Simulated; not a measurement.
# CH3Cl, r2SCAN: a self-consistent calculation at fixed positions

Program: an electronic-structure code (development build), plane waves with its own PAW datasets. The system is an isolated atom, molecule or cluster in a periodic box.

## Input

Lengths are in Å, energies in eV and positions fractional. Keys for the starting density, mixing and convergence are left out.

```yaml
crystal:
  lattice:
    - [11.292274, 0.0, 0.0]
    - [0.0, 10.61403, 0.0]
    - [0.0, 0.0, 10.42364]
  atoms:
    - { symbol: C, position: [0.533701617, 0.511393118, 0.496403816] }
    - { symbol: H, position: [0.5613275, 0.579032628, 0.428656416] }
    - { symbol: H, position: [0.604317038, 0.511996155, 0.571343584] }
    - { symbol: H, position: [0.535170551, 0.420967372, 0.449198554] }
    - { symbol: Cl, position: [0.395682962, 0.539246361, 0.560933295] }
kpoints:
  mp_grid: { grid: [1, 1, 1], shift: [0.0, 0.0, 0.0] }
magnetization:
  spin_polarized: false
scf:
  occupations: { method: fermi_dirac, width: 0.0942 }
  lower_state_search: "off"
hamiltonian:
  pseudopotentials: { kind: paw }
  xc: r2scan
basis:
  ecutwfc: 500
```

## Result

- Free energy: -1384.1755 eV per cell, -276.8351 eV per atom (its zero depends on the PAW datasets)
- Energy extrapolated to zero smearing: -1384.1755 eV per cell
- Valence electrons: 14
- k-points at the start of the run: 1
- Spin: not polarised

Electrons near each atom are the smooth valence density's integral over a sphere (radii in Å: C 1.06, H 0.66, Cl 1.28). The spheres may overlap, only waves up to 11 Å⁻¹ are summed, and the values aren't ionic charges.

| Atom | Electrons |
|---|---|
| C 1 | 4.59 |
| H 2 | 0.93 |
| H 3 | 0.85 |
| H 4 | 0.90 |
| Cl 5 | 6.42 |

Long-wave Fourier components of the smooth valence density, as its integral over the cell times exp(-iG·r), in electrons:

| h k l | d, Å | Re | Im |
|---|---|---|---|
| 1 0 0 | 11.292 | -11.6 | -2.24 |
| 0 1 0 | 10.614 | -12.9 | 1.99 |
| 0 0 1 | 10.424 | -12.6 | 2.14 |
| 1 1 0 | 7.734 | 11.5 | 0.47 |
| 1 -1 0 | 7.734 | 9.92 | 3.55 |
| 1 0 1 | 7.659 | 11.9 | 0.36 |
| 1 0 -1 | 7.659 | 9.05 | 3.39 |
| 0 1 1 | 7.437 | 11.0 | -3.74 |
| 0 1 -1 | 7.437 | 12.1 | 0.27 |
| 1 1 1 | 6.211 | -11.2 | 1.44 |
| 1 1 -1 | 6.211 | -9.49 | -2.10 |
| 1 -1 1 | 6.211 | -10.7 | -1.94 |
| 1 -1 -1 | 6.211 | -7.28 | -4.09 |
| 2 0 0 | 5.646 | 6.20 | 2.49 |

This state isn't known to be the ground state.
